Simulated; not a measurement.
# Y4Ge4S15Na4, r2SCAN: a self-consistent calculation at fixed positions

Program: an electronic-structure code (development build), plane waves with its own PAW datasets. The cell is a crystal's, with a point defect. It was generated, and needn't be a real material.

## Input

Lengths are in Å, energies in eV and positions fractional. Keys for the starting density, mixing and convergence are left out.

```yaml
crystal:
  lattice:
    - [12.660708, 0.131053, 0.163025]
    - [0.067288, 6.413506, -0.225732]
    - [-2.50231, -0.305572, 7.932167]
  atoms:
    - { symbol: "Y", position: [0.119939, 0.138039, 0.533365] }
    - { symbol: "Y", position: [0.615755, 0.147662, 0.553283] }
    - { symbol: "Y", position: [0.380994, 0.645293, 0.449366] }
    - { symbol: "Y", position: [0.870254, 0.629787, 0.453693] }
    - { symbol: Ge, position: [0.112884, 0.621925, 0.333693] }
    - { symbol: Ge, position: [0.607589, 0.595919, 0.329241] }
    - { symbol: Ge, position: [0.384751, 0.106959, 0.680559] }
    - { symbol: Ge, position: [0.873288, 0.113381, 0.659299] }
    - { symbol: S, position: [0.995612, 0.854953, 0.285558] }
    - { symbol: S, position: [0.507907, 0.875986, 0.296039] }
    - { symbol: S, position: [0.500048, 0.365767, 0.719436] }
    - { symbol: S, position: [0.992812, 0.346078, 0.724561] }
    - { symbol: S, position: [0.006349, 0.86133, 0.71161] }
    - { symbol: S, position: [0.512239, 0.860354, 0.721837] }
    - { symbol: S, position: [0.996868, 0.382163, 0.275882] }
    - { symbol: S, position: [0.283339, 0.109945, 0.829431] }
    - { symbol: S, position: [0.788345, 0.115895, 0.837621] }
    - { symbol: S, position: [0.214972, 0.601807, 0.193983] }
    - { symbol: S, position: [0.702892, 0.598504, 0.167228] }
    - { symbol: S, position: [0.289505, 0.035846, 0.436488] }
    - { symbol: S, position: [0.800099, 0.053966, 0.428855] }
    - { symbol: S, position: [0.196324, 0.541338, 0.577801] }
    - { symbol: S, position: [0.719172, 0.551783, 0.558263] }
    - { symbol: Na, position: [0.14278, 0.126292, 0.056475] }
    - { symbol: Na, position: [0.625637, 0.124796, 0.059179] }
    - { symbol: Na, position: [0.357539, 0.636629, 0.931953] }
    - { symbol: Na, position: [0.883911, 0.63375, 0.95396] }
kpoints:
  mp_grid: { grid: [2, 3, 3], shift: [0.5, 0.5, 0.5] }
magnetization:
  spin_polarized: false
scf:
  occupations: { method: fermi_dirac }
  lower_state_search: "off"
hamiltonian:
  pseudopotentials: { kind: paw }
  xc: r2scan
total_charge: -2
basis:
  ecutwfc: 500
```

## Result

- Free energy: -52206.4924 eV per cell, -1933.5738 eV per atom (its zero depends on the PAW datasets)
- Energy extrapolated to zero smearing: -52206.3390 eV per cell
- Valence electrons: 228
- k-points at the start of the run: 9
- Spin: not polarised

Electrons near each atom are the smooth valence density's integral over a sphere (radii in Å: Y 1.40, Ge 1.40, S 1.32, Na 1.40). The spheres may overlap, only waves up to 11 Å⁻¹ are summed, and the values aren't ionic charges.

| Atom | Electrons |
|---|---|
| Y 1 | 8.94 |
| Y 2 | 8.90 |
| Y 3 | 8.94 |
| Y 4 | 9.01 |
| Ge 5 | 14.36 |
| Ge 6 | 13.82 |
| Ge 7 | 14.03 |
| Ge 8 | 14.32 |
| S 9 | 5.63 |
| S 10 | 5.53 |
| S 11 | 5.52 |
| S 12 | 5.59 |
| S 13 | 5.46 |
| S 14 | 5.49 |
| S 15 | 5.61 |
| S 16 | 5.62 |
| S 17 | 5.56 |
| S 18 | 5.76 |
| S 19 | 5.59 |
| S 20 | 5.69 |
| S 21 | 5.84 |
| S 22 | 5.58 |
| S 23 | 5.74 |
| Na 24 | 8.12 |
| Na 25 | 8.12 |
| Na 26 | 8.11 |
| Na 27 | 8.12 |

Long-wave Fourier components of the smooth valence density, as its integral over the cell times exp(-iG·r), in electrons:

| h k l | d, Å | Re | Im |
|---|---|---|---|
| 1 0 0 | 12.123 | 5.38 | 0.09 |
| 0 0 1 | 7.949 | -48.1 | 4.44 |
| 1 0 -1 | 7.749 | -2.29 | 4.40 |
| 0 1 0 | 6.401 | 2.81 | 3.56 |
| 2 0 0 | 6.062 | 5.35 | -0.75 |
| 1 0 1 | 5.912 | -1.07 | -7.25 |
| 2 0 -1 | 5.672 | 40.3 | -2.49 |
| 1 -1 0 | 5.662 | -6.69 | 0.21 |
| 1 1 0 | 5.658 | -1.70 | -3.39 |
| 0 1 -1 | 5.166 | -37.1 | -35.3 |
| 1 1 -1 | 5.109 | 1.11 | 0.48 |
| 0 1 1 | 4.822 | 36.5 | 31.8 |
| 1 -1 -1 | 4.777 | -0.59 | -2.18 |
| 1 -1 1 | 4.462 | 1.57 | -0.50 |

This state isn't known to be the ground state.
